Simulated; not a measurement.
# TiRh, r2SCAN with spin-orbit coupling: a self-consistent calculation at fixed positions

Program: an electronic-structure code (development build), plane waves with its own PAW datasets. The cell is a known structure type with other elements put in, at an estimated volume. It was generated, and needn't be a real material.

## Input

Lengths are in Å, energies in eV and positions fractional. Keys for the starting density, mixing and convergence are left out.

```yaml
crystal:
  lattice:
    - [3.04524, 0.0, 0.0]
    - [0.0, 3.04524, 0.0]
    - [0.0, 0.0, 3.04524]
  atoms:
    - { symbol: Ti, position: [0.5, 0.5, 0.5] }
    - { symbol: Rh, position: [0.0, 0.0, 0.0] }
kpoints:
  mp_grid: { grid: [6, 6, 6], shift: [0.0, 0.0, 0.0] }
magnetization:
  noncollinear: true
  spin_orbit: true
scf:
  occupations: { method: cold, width: 0.047 }
hamiltonian:
  pseudopotentials: { kind: paw_fr }
  xc: r2scan
basis:
  ecutwfc: 500
```

## Result

- Free energy: -8913.5114 eV per cell, -4456.7557 eV per atom (its zero depends on the PAW datasets)
- Energy extrapolated to zero smearing: -8913.5110 eV per cell
- Valence electrons: 29
- k-points at the start of the run: 20
- Spin: spinor wavefunctions, with every site's spin moment under 0.01 μB

Electrons near each atom are the smooth valence density's integral over a sphere (radii in Å: Ti 1.40, Rh 1.40). The spheres may overlap, only waves up to 11 Å⁻¹ are summed, and the values aren't ionic charges.

| Atom | Electrons |
|---|---|
| Ti 1 | 11.18 |
| Rh 2 | 16.55 |

Long-wave Fourier components of the smooth valence density, as its integral over the cell times exp(-iG·r), in electrons:

| h k l | d, Å | Re | Im |
|---|---|---|---|
| 0 0 1 | 3.045 | 3.51 | 0.00 |
| 0 1 0 | 3.045 | 3.51 | 0.00 |
| 1 0 0 | 3.045 | 3.51 | 0.00 |
| 0 1 1 | 2.153 | 12.6 | 0.00 |
| 0 1 -1 | 2.153 | 12.6 | 0.00 |
| 1 0 1 | 2.153 | 12.6 | 0.00 |
| 1 0 -1 | 2.153 | 12.6 | 0.00 |
| 1 1 0 | 2.153 | 12.6 | 0.00 |
| 1 -1 0 | 2.153 | 12.6 | 0.00 |
| 1 1 1 | 1.758 | 1.29 | 0.00 |
| 1 1 -1 | 1.758 | 1.29 | 0.00 |
| 1 -1 1 | 1.758 | 1.29 | 0.00 |
| 1 -1 -1 | 1.758 | 1.29 | 0.00 |
| 0 0 2 | 1.523 | 6.98 | 0.00 |

A later search on this cell and these settings reached a state 1.2 meV per atom lower, so the state above isn't the ground state.
